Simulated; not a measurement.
# Li11Sn12, PBEsol: a self-consistent calculation at fixed positions

Program: an electronic-structure code (development build), plane waves with its own PAW datasets. The cell is a crystal's, with a point defect. It was generated, and needn't be a real material.

## Input

Lengths are in Å, energies in eV and positions fractional. Keys for the starting density, mixing and convergence are left out.

```yaml
crystal:
  lattice:
    - [10.197409, -0.188758, -0.068861]
    - [-0.116103, 6.207268, -0.029097]
    - [-1.961119, 0.001095, 7.495885]
  atoms:
    - { symbol: Li, position: [0.121246, 0.30175, 0.348449] }
    - { symbol: Li, position: [0.08667, 0.723575, 0.356955] }
    - { symbol: Li, position: [0.64919, 0.245554, 0.381489] }
    - { symbol: Li, position: [0.629554, 0.795441, 0.332882] }
    - { symbol: Li, position: [0.353531, 0.720881, 0.668814] }
    - { symbol: Li, position: [0.854084, 0.28682, 0.689459] }
    - { symbol: Li, position: [0.881924, 0.810587, 0.65636] }
    - { symbol: Sn, position: [0.150917, 0.946091, 0.641781] }
    - { symbol: Sn, position: [0.1409, 0.55105, 0.672526] }
    - { symbol: Sn, position: [0.604842, 0.022848, 0.62626] }
    - { symbol: Sn, position: [0.621595, 0.514427, 0.675557] }
    - { symbol: Sn, position: [0.382574, 0.983755, 0.343097] }
    - { symbol: Sn, position: [0.424366, 0.543112, 0.351133] }
    - { symbol: Sn, position: [0.872253, 0.968746, 0.311075] }
    - { symbol: Sn, position: [0.882176, 0.546089, 0.354109] }
    - { symbol: Li, position: [0.290509, 0.206098, 0.028835] }
    - { symbol: Li, position: [0.245101, 0.705411, 0.021072] }
    - { symbol: Li, position: [0.742938, 0.286553, 0.971693] }
    - { symbol: Li, position: [0.762654, 0.814871, 0.030809] }
    - { symbol: Sn, position: [0.001065, 0.021924, 0.999917] }
    - { symbol: Sn, position: [0.96728, 0.487273, 0.024279] }
    - { symbol: Sn, position: [0.493179, 0.99566, 0.01146] }
    - { symbol: Sn, position: [0.479433, 0.478001, 0.022541] }
kpoints:
  mp_grid: { grid: [2, 3, 3], shift: [0.0, 0.0, 0.0] }
magnetization:
  spin_polarized: false
scf:
  occupations: { method: fermi_dirac }
  lower_state_search: "off"
hamiltonian:
  pseudopotentials: { kind: paw }
  xc: pbesol
basis:
  ecutwfc: 420
```

## Result

- Free energy: -73632.4221 eV per cell, -3201.4097 eV per atom (its zero depends on the PAW datasets)
- Energy extrapolated to zero smearing: -73632.3084 eV per cell
- Valence electrons: 201
- k-points at the start of the run: 10
- Spin: not polarised

Electrons near each atom are the smooth valence density's integral over a sphere (radii in Å: Li 1.40, Sn 1.40). The spheres may overlap, only waves up to 11 Å⁻¹ are summed, and the values aren't ionic charges.

| Atom | Electrons |
|---|---|
| Li 1 | 2.60 |
| Li 2 | 3.21 |
| Li 3 | 2.83 |
| Li 4 | 2.96 |
| Li 5 | 2.96 |
| Li 6 | 2.68 |
| Li 7 | 2.69 |
| Sn 8 | 12.41 |
| Sn 9 | 12.47 |
| Sn 10 | 12.34 |
| Sn 11 | 12.28 |
| Sn 12 | 12.35 |
| Sn 13 | 12.40 |
| Sn 14 | 12.42 |
| Sn 15 | 12.42 |
| Li 16 | 2.85 |
| Li 17 | 2.68 |
| Li 18 | 2.79 |
| Li 19 | 2.88 |
| Sn 20 | 12.24 |
| Sn 21 | 12.31 |
| Sn 22 | 12.26 |
| Sn 23 | 12.30 |

Long-wave Fourier components of the smooth valence density, as its integral over the cell times exp(-iG·r), in electrons:

| h k l | d, Å | Re | Im |
|---|---|---|---|
| 1 0 0 | 9.842 | -4.22 | 2.95 |
| 0 0 1 | 7.482 | -4.82 | -7.98 |
| 1 0 -1 | 6.879 | -1.49 | -0.49 |
| 0 1 0 | 6.204 | 0.41 | 15.7 |
| 1 -1 0 | 5.342 | -8.09 | -6.64 |
| 1 0 1 | 5.327 | 7.99 | 0.83 |
| 1 1 0 | 5.160 | 5.65 | 1.79 |
| 2 0 0 | 4.921 | 39.1 | 6.08 |
| 0 1 -1 | 4.798 | -2.12 | -9.92 |
| 0 1 1 | 4.753 | 0.36 | -16.2 |
| 2 0 -1 | 4.712 | -28.3 | 26.2 |
| 1 -1 -1 | 4.649 | 3.00 | 13.0 |
| 1 1 -1 | 4.566 | -0.10 | -12.5 |
| 1 -1 1 | 4.098 | 9.66 | -4.27 |

This state isn't known to be the ground state.
